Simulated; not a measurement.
# C2H4Cl2F2O, r2SCAN: a self-consistent calculation at fixed positions

Program: an electronic-structure code (development build), plane waves with its own PAW datasets. The cell is a crystal's, with a point defect. It was generated, and needn't be a real material.

## Input

Lengths are in Å, energies in eV and positions fractional. Keys for the starting density, mixing and convergence are left out.

```yaml
crystal:
  lattice:
    - [7.075161, 0.028936, 0.146055]
    - [0.017734, 4.269587, 0.102969]
    - [-1.536874, 0.111693, 4.758726]
  atoms:
    - { symbol: C, position: [0.187516, 0.847851, 0.343311] }
    - { symbol: C, position: [0.804782, 0.360008, 0.635077] }
    - { symbol: H, position: [0.160181, 0.604008, 0.306852] }
    - { symbol: H, position: [0.84804, 0.11074, 0.709337] }
    - { symbol: H, position: [0.27107, 0.893161, 0.569905] }
    - { symbol: H, position: [0.727448, 0.393213, 0.428127] }
    - { symbol: Cl, position: [0.366714, 0.983318, 0.16449] }
    - { symbol: Cl, position: [0.64156, 0.489797, 0.827244] }
    - { symbol: F, position: [0.014652, 0.030443, 0.262001] }
    - { symbol: F, position: [0.980644, 0.539807, 0.742905] }
    - { symbol: O, position: [0.722202, 0.849972, 0.454209] }
kpoints:
  mp_grid: { grid: [3, 4, 4], shift: [0.0, 0.0, 0.5] }
magnetization:
  spin_polarized: false
scf:
  occupations: { method: fermi_dirac }
  lower_state_search: "off"
hamiltonian:
  pseudopotentials: { kind: paw }
  xc: r2scan
basis:
  ecutwfc: 500
```

## Result

- Free energy: -4915.0540 eV per cell, -446.8231 eV per atom (its zero depends on the PAW datasets)
- Energy extrapolated to zero smearing: -4914.9205 eV per cell
- Valence electrons: 46
- k-points at the start of the run: 24
- Spin: not polarised

Electrons near each atom are the smooth valence density's integral over a sphere (radii in Å: C 1.06, H 0.66, Cl 1.28, F 0.96, O 0.95). The spheres may overlap, only waves up to 11 Å⁻¹ are summed, and the values aren't ionic charges.

| Atom | Electrons |
|---|---|
| C 1 | 4.55 |
| C 2 | 4.49 |
| H 3 | 0.90 |
| H 4 | 0.83 |
| H 5 | 0.82 |
| H 6 | 0.96 |
| Cl 7 | 6.24 |
| Cl 8 | 6.29 |
| F 9 | 6.81 |
| F 10 | 6.77 |
| O 11 | 5.25 |

Long-wave Fourier components of the smooth valence density, as its integral over the cell times exp(-iG·r), in electrons:

| h k l | d, Å | Re | Im |
|---|---|---|---|
| 1 0 0 | 6.776 | 7.62 | 6.07 |
| 0 0 1 | 4.785 | -6.39 | -1.60 |
| 1 0 -1 | 4.580 | 7.16 | -5.49 |
| 0 1 0 | 4.266 | 2.89 | 4.84 |
| 1 1 0 | 3.647 | 1.37 | -8.30 |
| 1 -1 0 | 3.574 | -2.42 | -7.44 |
| 1 0 1 | 3.466 | -13.0 | -4.58 |
| 2 0 0 | 3.388 | -0.06 | -1.37 |
| 0 1 1 | 3.264 | 0.29 | -22.5 |
| 2 0 -1 | 3.240 | 6.14 | 0.80 |
| 1 -1 -1 | 3.171 | -2.96 | 3.94 |
| 0 1 -1 | 3.110 | -4.75 | 15.2 |
| 1 1 -1 | 3.074 | 1.06 | 3.71 |
| 1 1 1 | 2.754 | 0.35 | -7.98 |

This state isn't known to be the ground state.
